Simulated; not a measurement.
# Mn4O8H4, r2SCAN: a self-consistent calculation at fixed positions

Program: an electronic-structure code (development build), plane waves with its own PAW datasets. The cell matches entry 9009773 of the Crystallography Open Database, at 1.008 times its volume per atom.

## Input

Lengths are in Å, energies in eV and positions fractional. Keys for the starting density, mixing and convergence are left out.

```yaml
crystal:
  lattice:
    - [10.69660778, 0.0, 0.0]
    - [0.0, 2.87896887, 0.0]
    - [0.0, 0.0, 4.56664028]
  atoms:
    - { symbol: Mn, position: [0.14014, 0.25, 0.94986] }
    - { symbol: Mn, position: [0.35986, 0.75, 0.44986] }
    - { symbol: Mn, position: [0.64014, 0.25, 0.55014] }
    - { symbol: Mn, position: [0.85986, 0.75, 0.05014] }
    - { symbol: O, position: [0.81348, 0.25, 0.2989] }
    - { symbol: O, position: [0.68652, 0.75, 0.7989] }
    - { symbol: O, position: [0.31348, 0.25, 0.2011] }
    - { symbol: O, position: [0.18652, 0.75, 0.7011] }
    - { symbol: O, position: [0.92983, 0.25, 0.8053] }
    - { symbol: O, position: [0.57017, 0.75, 0.3053] }
    - { symbol: O, position: [0.42983, 0.25, 0.6947] }
    - { symbol: O, position: [0.07017, 0.75, 0.1947] }
    - { symbol: H, position: [0.901, 0.25, 0.641] }
    - { symbol: H, position: [0.599, 0.75, 0.141] }
    - { symbol: H, position: [0.401, 0.25, 0.859] }
    - { symbol: H, position: [0.099, 0.75, 0.359] }
kpoints:
  mp_grid: { grid: [2, 6, 4], shift: [0.5, 0.5, 0.5] }
magnetization:
  spin_polarized: false
scf:
  occupations: { method: fermi_dirac }
  lower_state_search: "off"
hamiltonian:
  pseudopotentials: { kind: paw }
  xc: r2scan
basis:
  ecutwfc: 500
```

## Result

- Free energy: -20221.0934 eV per cell, -1263.8183 eV per atom (its zero depends on the PAW datasets)
- Energy extrapolated to zero smearing: -20220.7378 eV per cell
- Valence electrons: 112
- k-points at the start of the run: 6
- Spin: not polarised

Electrons near each atom are the smooth valence density's integral over a sphere (radii in Å: Mn 1.40, O 0.95, H 0.66). The spheres may overlap, only waves up to 11 Å⁻¹ are summed, and the values aren't ionic charges.

| Atom | Electrons |
|---|---|
| Mn 1 | 15.08 |
| Mn 2 | 15.08 |
| Mn 3 | 15.08 |
| Mn 4 | 15.08 |
| O 5 | 5.68 |
| O 6 | 5.68 |
| O 7 | 5.68 |
| O 8 | 5.68 |
| O 9 | 6.07 |
| O 10 | 6.07 |
| O 11 | 6.07 |
| O 12 | 6.07 |
| H 13 | 1.57 |
| H 14 | 1.57 |
| H 15 | 1.57 |
| H 16 | 1.57 |

Long-wave Fourier components of the smooth valence density, as its integral over the cell times exp(-iG·r), in electrons:

| h k l | d, Å | Re | Im |
|---|---|---|---|
| 2 0 0 | 5.348 | -10.3 | 0.00 |
| 1 0 1 | 4.200 | 31.7 | 0.00 |
| 1 0 -1 | 4.200 | 31.7 | 0.00 |
| 2 0 1 | 3.473 | 10.8 | 0.00 |
| 2 0 -1 | 3.473 | -10.8 | 0.00 |
| 3 0 1 | 2.810 | -26.4 | 0.00 |
| 3 0 -1 | 2.810 | -26.4 | 0.00 |
| 4 0 0 | 2.674 | -40.6 | 0.00 |
| 2 1 0 | 2.535 | -10.9 | 0.00 |
| 2 -1 0 | 2.535 | 10.9 | 0.00 |
| 0 1 1 | 2.435 | 12.5 | 0.00 |
| 0 1 -1 | 2.435 | -12.5 | 0.00 |
| 1 1 1 | 2.375 | -28.1 | 0.00 |
| 1 1 -1 | 2.375 | -28.1 | 0.00 |

This state isn't known to be the ground state.
